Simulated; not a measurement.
# Bi8O8Mg8, BLYP: a self-consistent calculation at fixed positions

Program: an electronic-structure code (development build), plane waves with its own PAW datasets. The cell is disordered. It was generated, and needn't be a real material.

## Input

Lengths are in Å, energies in eV and positions fractional. Keys for the starting density, mixing and convergence are left out.

```yaml
crystal:
  lattice:
    - [6.768992, -1.559404, 0.765771]
    - [0.470091, 7.116186, -0.415812]
    - [0.412986, 0.502348, 7.176763]
  atoms:
    - { symbol: Bi, position: [0.193799, 0.039318, 0.988201] }
    - { symbol: Bi, position: [0.782673, 0.655637, 0.551932] }
    - { symbol: Bi, position: [0.499932, 0.375618, 0.746468] }
    - { symbol: Bi, position: [0.945423, 0.74339, 0.869857] }
    - { symbol: Bi, position: [0.401988, 0.632553, 0.48271] }
    - { symbol: Bi, position: [0.596125, 0.072333, 0.938807] }
    - { symbol: Bi, position: [0.369759, 0.742619, 0.848719] }
    - { symbol: Bi, position: [0.124345, 0.326937, 0.427506] }
    - { symbol: O, position: [0.480082, 0.961242, 0.615823] }
    - { symbol: O, position: [0.795526, 0.20805, 0.133073] }
    - { symbol: O, position: [0.864274, 0.996294, 0.05932] }
    - { symbol: O, position: [0.506697, 0.447379, 0.119387] }
    - { symbol: O, position: [0.040199, 0.525808, 0.669932] }
    - { symbol: O, position: [0.624023, 0.902622, 0.415792] }
    - { symbol: O, position: [0.754254, 0.456798, 0.929686] }
    - { symbol: O, position: [0.234387, 0.83727, 0.364652] }
    - { symbol: Mg, position: [0.468977, 0.201325, 0.31847] }
    - { symbol: Mg, position: [0.970179, 0.241517, 0.810446] }
    - { symbol: Mg, position: [0.743615, 0.174171, 0.53542] }
    - { symbol: Mg, position: [0.970205, 0.961682, 0.329833] }
    - { symbol: Mg, position: [0.645045, 0.742351, 0.156244] }
    - { symbol: Mg, position: [0.882763, 0.49862, 0.220527] }
    - { symbol: Mg, position: [0.177853, 0.007957, 0.613923] }
    - { symbol: Mg, position: [0.212489, 0.41266, 0.03655] }
kpoints:
  mp_grid: { grid: [3, 3, 3], shift: [0.0, 0.5, 0.0] }
magnetization:
  spin_polarized: false
scf:
  occupations: { method: cold, width: 0.0262 }
  lower_state_search: "off"
hamiltonian:
  pseudopotentials: { kind: paw }
  xc: blyp
basis:
  ecutwfc: 420
```

## Result

- Free energy: -119340.6269 eV per cell, -4972.5261 eV per atom (its zero depends on the PAW datasets)
- Energy extrapolated to zero smearing: -119340.6266 eV per cell
- Valence electrons: 248
- k-points at the start of the run: 14
- Spin: not polarised

Electrons near each atom are the smooth valence density's integral over a sphere (radii in Å: Bi 1.40, O 0.95, Mg 1.40). The spheres may overlap, only waves up to 11 Å⁻¹ are summed, and the values aren't ionic charges.

| Atom | Electrons |
|---|---|
| Bi 1 | 13.41 |
| Bi 2 | 13.23 |
| Bi 3 | 13.24 |
| Bi 4 | 13.24 |
| Bi 5 | 13.17 |
| Bi 6 | 13.25 |
| Bi 7 | 13.31 |
| Bi 8 | 13.31 |
| O 9 | 5.70 |
| O 10 | 5.62 |
| O 11 | 5.74 |
| O 12 | 5.59 |
| O 13 | 5.69 |
| O 14 | 5.68 |
| O 15 | 5.63 |
| O 16 | 5.60 |
| Mg 17 | 9.02 |
| Mg 18 | 9.32 |
| Mg 19 | 9.34 |
| Mg 20 | 9.29 |
| Mg 21 | 9.30 |
| Mg 22 | 9.21 |
| Mg 23 | 9.40 |
| Mg 24 | 9.37 |

Long-wave Fourier components of the smooth valence density, as its integral over the cell times exp(-iG·r), in electrons:

| h k l | d, Å | Re | Im |
|---|---|---|---|
| 0 0 1 | 7.120 | 2.09 | 11.5 |
| 0 1 0 | 7.040 | 3.62 | -1.46 |
| 1 0 0 | 6.811 | -2.40 | 4.93 |
| 1 -1 0 | 5.370 | 4.30 | 1.17 |
| 1 0 1 | 5.349 | 11.2 | 1.29 |
| 0 1 1 | 5.112 | 0.62 | -9.70 |
| 0 1 -1 | 4.907 | 10.0 | -4.19 |
| 1 0 -1 | 4.582 | -4.76 | 7.49 |
| 1 1 0 | 4.527 | 0.57 | -7.35 |
| 1 -1 1 | 4.486 | 10.1 | -20.1 |
| 1 -1 -1 | 4.113 | -8.33 | 4.08 |
| 1 1 1 | 4.064 | 7.05 | 14.1 |
| 1 1 -1 | 3.616 | 0.35 | -1.28 |
| 0 0 2 | 3.560 | 21.3 | 13.6 |

This state isn't known to be the ground state.
